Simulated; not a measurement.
# Co5Y, PBEsol: a self-consistent calculation at fixed positions

Program: an electronic-structure code (development build), plane waves with its own PAW datasets. The cell matches entry 1540133 of the Crystallography Open Database, at 0.992 times its volume per atom.

## Input

Lengths are in Å, energies in eV and positions fractional. Keys for the starting density, mixing and convergence are left out.

```yaml
crystal:
  lattice:
    - [4.90139, 0.0, 0.0]
    - [-2.450695, 4.244729, 0.0]
    - [0.0, 0.0, 3.971781]
  atoms:
    - { symbol: Co, position: [0.3333, 0.6667, 0.0] }
    - { symbol: Co, position: [0.6666, 0.3333, 0.0] }
    - { symbol: Co, position: [0.5, 0.0, 0.5] }
    - { symbol: Co, position: [0.5, 0.5, 0.5] }
    - { symbol: Co, position: [0.0, 0.5, 0.5] }
    - { symbol: "Y", position: [0.0, 0.0, 0.0] }
kpoints:
  mp_grid: { grid: [4, 4, 5], shift: [0.0, 0.0, 0.5] }
magnetization:
  spin_polarized: false
scf:
  occupations: { method: fermi_dirac }
  lower_state_search: "off"
hamiltonian:
  pseudopotentials: { kind: paw }
  xc: pbesol
basis:
  ecutwfc: 420
```

## Result

- Free energy: -29259.9794 eV per cell, -4876.6632 eV per atom (its zero depends on the PAW datasets)
- Energy extrapolated to zero smearing: -29259.7381 eV per cell
- Valence electrons: 96
- k-points at the start of the run: 21
- Spin: not polarised

Electrons near each atom are the smooth valence density's integral over a sphere (radii in Å: Co 1.39, Y 1.40). The spheres may overlap, only waves up to 11 Å⁻¹ are summed, and the values aren't ionic charges.

| Atom | Electrons |
|---|---|
| Co 1 | 16.92 |
| Co 2 | 16.92 |
| Co 3 | 16.94 |
| Co 4 | 16.94 |
| Co 5 | 16.94 |
| Y 6 | 8.98 |

Long-wave Fourier components of the smooth valence density, as its integral over the cell times exp(-iG·r), in electrons:

| h k l | d, Å | Re | Im |
|---|---|---|---|
| 0 1 0 | 4.245 | -21.7 | 0.00 |
| 1 0 0 | 4.245 | -21.7 | 0.00 |
| 1 -1 0 | 4.245 | -21.7 | 0.00 |
| 0 0 1 | 3.972 | -7.20 | 0.00 |
| 0 1 1 | 2.900 | 5.03 | 0.00 |
| 0 1 -1 | 2.900 | 5.03 | 0.00 |
| 1 0 1 | 2.900 | 5.03 | 0.00 |
| 1 0 -1 | 2.900 | 5.03 | 0.00 |
| 1 -1 1 | 2.900 | 5.03 | 0.00 |
| 1 -1 -1 | 2.900 | 5.03 | 0.00 |
| 1 1 0 | 2.451 | 15.1 | 0.01 |
| 1 -2 0 | 2.451 | 15.1 | 0.01 |
| 2 -1 0 | 2.451 | 15.1 | 0.01 |
| 0 2 0 | 2.122 | 23.1 | 0.00 |

This state isn't known to be the ground state.
